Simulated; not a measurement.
# Br6Ho2, r2SCAN: a self-consistent calculation at fixed positions

Program: an electronic-structure code (development build), plane waves with its own PAW datasets. The cell is a known structure type with other elements put in, at an estimated volume. It was generated, and needn't be a real material.

## Input

Lengths are in Å, energies in eV and positions fractional. Keys for the starting density, mixing and convergence are left out.

```yaml
crystal:
  lattice:
    - [3.95575123, 6.85155963, 0.0]
    - [-3.95575123, 6.85155963, 0.0]
    - [0.0, 0.0, 4.40898969]
  atoms:
    - { symbol: Br, position: [0.2971, 0.0858, 0.25] }
    - { symbol: Br, position: [0.9142, 0.3829, 0.75] }
    - { symbol: Br, position: [0.6171, 0.2971, 0.25] }
    - { symbol: Br, position: [0.7029, 0.9142, 0.75] }
    - { symbol: Br, position: [0.0858, 0.6171, 0.25] }
    - { symbol: Br, position: [0.3829, 0.7029, 0.75] }
    - { symbol: Ho, position: [0.6667, 0.6666, 0.25] }
    - { symbol: Ho, position: [0.3334, 0.3333, 0.75] }
kpoints:
  mp_grid: { grid: [3, 3, 4], shift: [0.0, 0.0, 0.0] }
magnetization:
  spin_polarized: false
scf:
  occupations: { method: cold, width: 0.1113 }
hamiltonian:
  pseudopotentials: { kind: paw }
  xc: r2scan
basis:
  ecutwfc: 500
```

## Result

- Free energy: -39427.6274 eV per cell, -4928.4534 eV per atom (its zero depends on the PAW datasets)
- Energy extrapolated to zero smearing: -39427.5680 eV per cell
- Valence electrons: 84
- k-points at the start of the run: 19 (the crystal's symmetry wasn't imposed)
- Spin: not polarised

Electrons near each atom are the smooth valence density's integral over a sphere (radii in Å: Br 1.40, Ho 1.40). The spheres may overlap, only waves up to 11 Å⁻¹ are summed, and the values aren't ionic charges.

| Atom | Electrons |
|---|---|
| Br 1 | 6.10 |
| Br 2 | 6.10 |
| Br 3 | 6.10 |
| Br 4 | 6.10 |
| Br 5 | 6.10 |
| Br 6 | 6.10 |
| Ho 7 | 18.61 |
| Ho 8 | 18.61 |

Long-wave Fourier components of the smooth valence density, as the integral over the cell of the density times exp(-iG·r), in electrons:

| h k l | d, Å | Re | Im |
|---|---|---|---|
| 0 1 0 | 6.852 | -20.7 | -0.01 |
| 1 0 0 | 6.852 | -20.7 | 0.01 |
| 1 1 0 | 6.852 | -20.7 | 0.00 |
| 0 0 1 | 4.409 | -0.03 | 0.00 |
| 1 -1 0 | 3.956 | 21.5 | -0.02 |
| 1 2 0 | 3.956 | 21.5 | 0.01 |
| 2 1 0 | 3.956 | 21.5 | -0.01 |
| 0 1 1 | 3.708 | 19.9 | 0.01 |
| 0 1 -1 | 3.708 | -19.9 | -0.01 |
| 1 0 1 | 3.708 | 19.9 | -0.01 |
| 1 0 -1 | 3.708 | -19.9 | 0.01 |
| 1 1 1 | 3.708 | -19.9 | 0.00 |
| 1 1 -1 | 3.708 | 19.9 | 0.00 |
| 0 2 0 | 3.426 | -16.2 | -0.01 |

This state isn't known to be the ground state. Spin polarisation was switched off, and a magnetic state may lie much lower.
